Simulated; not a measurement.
# K4HgP2, ωPBEh: a self-consistent calculation at fixed positions

Program: an electronic-structure code (development build), plane waves with its own PAW datasets. The cell matches entry 7222949 of the Crystallography Open Database, at 1.014 times its volume per atom.

## Input

Lengths are in Å, energies in eV and positions fractional. Keys for the starting density, mixing and convergence are left out.

```yaml
crystal:
  lattice:
    - [2.849045, 4.93469, 0.0]
    - [-2.849045, 4.93469, 0.0]
    - [0.0, -3.28979, 9.035285]
  atoms:
    - { symbol: K, position: [0.3891, 0.3891, 0.1673] }
    - { symbol: K, position: [0.6109, 0.6109, 0.8327] }
    - { symbol: Hg, position: [0.0, 0.0, 0.0] }
    - { symbol: P, position: [0.0883, 0.0883, 0.2649] }
    - { symbol: P, position: [0.9117, 0.9117, 0.7351] }
    - { symbol: K, position: [0.208, 0.208, 0.624] }
    - { symbol: K, position: [0.792, 0.792, 0.376] }
kpoints:
  mp_grid: { grid: [2, 2, 1], shift: [0, 0, 0] }
magnetization:
  spin_polarized: false
scf:
  occupations: { method: fermi_dirac, width: 0.0145 }
hamiltonian:
  pseudopotentials: { kind: paw }
  xc: wpbeh
basis:
  ecutwfc: 420
```

## Result

The hybrid ran on the mesh above. Its free energy and density were then corrected to a 4×4×2 mesh, by adding the change that a PBE run showed between the two meshes.

- Free energy: -21479.2948 eV per cell, -3068.4707 eV per atom (its zero depends on the PAW datasets)
- Valence electrons: 66
- k-points at the start of the run: 3
- Spin: not polarised

Electrons near each atom are the smooth valence density's integral over a sphere (radii in Å: K 1.40, Hg 1.40, P 1.39). The spheres may overlap, only waves up to 11 Å⁻¹ are summed, and the values aren't ionic charges.

| Atom | Electrons |
|---|---|
| K 1 | 7.83 |
| K 2 | 7.83 |
| Hg 3 | 18.74 |
| P 4 | 4.41 |
| P 5 | 4.41 |
| K 6 | 7.83 |
| K 7 | 7.83 |

Long-wave Fourier components of the smooth valence density, as its integral over the cell times exp(-iG·r), in electrons:

| h k l | d, Å | Re | Im |
|---|---|---|---|
| 0 0 1 | 9.035 | 14.4 | 0.00 |
| 1 0 0 | 4.855 | 15.8 | 0.00 |
| 0 1 0 | 4.855 | 15.8 | 0.00 |
| 1 1 -1 | 4.855 | 15.8 | 0.00 |
| 1 0 -1 | 4.637 | 10.1 | 0.00 |
| 1 1 0 | 4.637 | 10.1 | 0.00 |
| 0 1 -1 | 4.637 | 10.1 | 0.00 |
| 0 0 2 | 4.518 | 2.31 | 0.00 |
| 0 1 1 | 3.989 | 5.90 | 0.00 |
| 1 0 1 | 3.989 | 5.90 | 0.00 |
| 1 1 -2 | 3.989 | 5.89 | 0.00 |
| 0 1 -2 | 3.649 | 31.9 | 0.00 |
| 1 0 -2 | 3.649 | 31.9 | 0.00 |
| 1 1 1 | 3.649 | 31.9 | 0.00 |

This state isn't known to be the ground state.
